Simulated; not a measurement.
# BaF2, BLYP: a self-consistent calculation at fixed positions

Program: an electronic-structure code (development build), plane waves with its own PAW datasets. The system is an isolated atom, molecule or cluster in a periodic box.

## Input

Lengths are in Å, energies in eV and positions fractional. Keys for the starting density, mixing and convergence are left out.

```yaml
crystal:
  lattice:
    - [8.89627, 0.0, 0.0]
    - [0.0, 8.957453, 0.0]
    - [0.0, 0.0, 10.871877]
  atoms:
    - { symbol: Ba, position: [0.411328285, 0.42792428, 0.4462777] }
    - { symbol: F, position: [0.502065557, 0.408518728, 0.663417141] }
    - { symbol: F, position: [0.588671715, 0.591481272, 0.336582859] }
kpoints:
  mp_grid: { grid: [1, 1, 1], shift: [0.0, 0.0, 0.0] }
magnetization:
  spin_polarized: false
scf:
  occupations: { method: fermi_dirac }
  lower_state_search: "off"
hamiltonian:
  pseudopotentials: { kind: paw }
  xc: blyp
basis:
  ecutwfc: 420
```

## Result

- Free energy: -7592.8572 eV per cell, -2530.9524 eV per atom (its zero depends on the PAW datasets)
- Energy extrapolated to zero smearing: -7592.8572 eV per cell
- Valence electrons: 24
- k-points at the start of the run: 1
- Spin: not polarised

Electrons near each atom are the smooth valence density's integral over a sphere (radii in Å: Ba 1.40, F 0.96). The spheres may overlap, only waves up to 11 Å⁻¹ are summed, and the values aren't ionic charges.

| Atom | Electrons |
|---|---|
| Ba 1 | 7.31 |
| F 2 | 6.61 |
| F 3 | 6.62 |

Long-wave Fourier components of the smooth valence density, as its integral over the cell times exp(-iG·r), in electrons:

| h k l | d, Å | Re | Im |
|---|---|---|---|
| 0 0 1 | 10.872 | -15.3 | -2.66 |
| 0 1 0 | 8.957 | -19.4 | -3.43 |
| 1 0 0 | 8.896 | -20.3 | -0.15 |
| 0 1 1 | 6.913 | 18.1 | 5.22 |
| 0 1 -1 | 6.913 | 6.76 | 0.84 |
| 1 0 1 | 6.885 | 14.6 | 2.74 |
| 1 0 -1 | 6.885 | 10.8 | 0.50 |
| 1 1 0 | 6.312 | 12.7 | 3.33 |
| 1 -1 0 | 6.312 | 20.0 | -3.05 |
| 1 1 1 | 5.459 | -14.5 | -2.63 |
| 1 1 -1 | 5.459 | -1.12 | -5.22 |
| 1 -1 1 | 5.459 | -9.13 | -1.89 |
| 1 -1 -1 | 5.459 | -16.4 | 4.44 |
| 0 0 2 | 5.436 | -1.33 | 4.06 |

This state isn't known to be the ground state.
